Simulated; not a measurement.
# Cr2Se2, PBE: a self-consistent calculation at fixed positions

Program: an electronic-structure code (development build), plane waves with its own PAW datasets. The cell is a known structure type with other elements put in, then strained and with its atoms displaced. It was generated, and needn't be a real material.

## Input

Lengths are in Å, energies in eV and positions fractional. Keys for the starting density, mixing and convergence are left out.

```yaml
crystal:
  lattice:
    - [2.090898, 3.159089, -0.054727]
    - [2.077186, -3.150217, -0.048163]
    - [1.494233, 0.00946, -6.463396]
  atoms:
    - { symbol: Cr, position: [0.049831, 0.044197, 0.972898] }
    - { symbol: Cr, position: [0.989408, 0.999507, 0.474175] }
    - { symbol: Se, position: [0.351535, 0.735561, 0.761212] }
    - { symbol: Se, position: [0.649828, 0.318264, 0.25451] }
kpoints:
  mp_grid: { grid: [5, 5, 3], shift: [0.5, 0.5, 0.5] }
magnetization:
  spin_polarized: false
scf:
  occupations: { method: fermi_dirac }
  lower_state_search: "off"
hamiltonian:
  pseudopotentials: { kind: paw }
  xc: pbe
basis:
  ecutwfc: 420
```

## Result

- Free energy: -17691.3190 eV per cell, -4422.8298 eV per atom (its zero depends on the PAW datasets)
- Energy extrapolated to zero smearing: -17691.1151 eV per cell
- Valence electrons: 60
- k-points at the start of the run: 38
- Spin: not polarised

Electrons near each atom are the smooth valence density's integral over a sphere (radii in Å: Cr 1.40, Se 1.40). The spheres may overlap, only waves up to 11 Å⁻¹ are summed, and the values aren't ionic charges.

| Atom | Electrons |
|---|---|
| Cr 1 | 13.03 |
| Cr 2 | 13.03 |
| Se 3 | 15.09 |
| Se 4 | 15.02 |

Long-wave Fourier components of the smooth valence density, as the integral over the cell of the density times exp(-iG·r), in electrons:

| h k l | d, Å | Re | Im |
|---|---|---|---|
| 0 0 1 | 6.425 | 0.59 | 0.07 |
| 1 0 0 | 3.407 | 5.76 | -2.43 |
| 0 1 0 | 3.395 | 13.8 | -1.75 |
| 1 0 1 | 3.313 | 18.4 | -4.68 |
| 0 1 1 | 3.300 | -21.7 | 2.18 |
| 0 0 2 | 3.212 | -4.19 | 8.71 |
| 1 -1 0 | 3.155 | 5.38 | -2.04 |
| 1 -1 1 | 2.834 | -16.2 | -2.74 |
| 1 -1 -1 | 2.829 | 15.4 | 2.42 |
| 1 0 -1 | 2.777 | -17.8 | -4.08 |
| 0 1 -1 | 2.772 | 18.8 | -4.73 |
| 1 0 2 | 2.631 | 28.8 | 2.25 |
| 0 1 2 | 2.622 | 20.7 | 2.18 |
| 1 -1 2 | 2.253 | 24.3 | 5.76 |

This state isn't known to be the ground state. Spin polarisation was switched off, and a magnetic state may lie much lower.
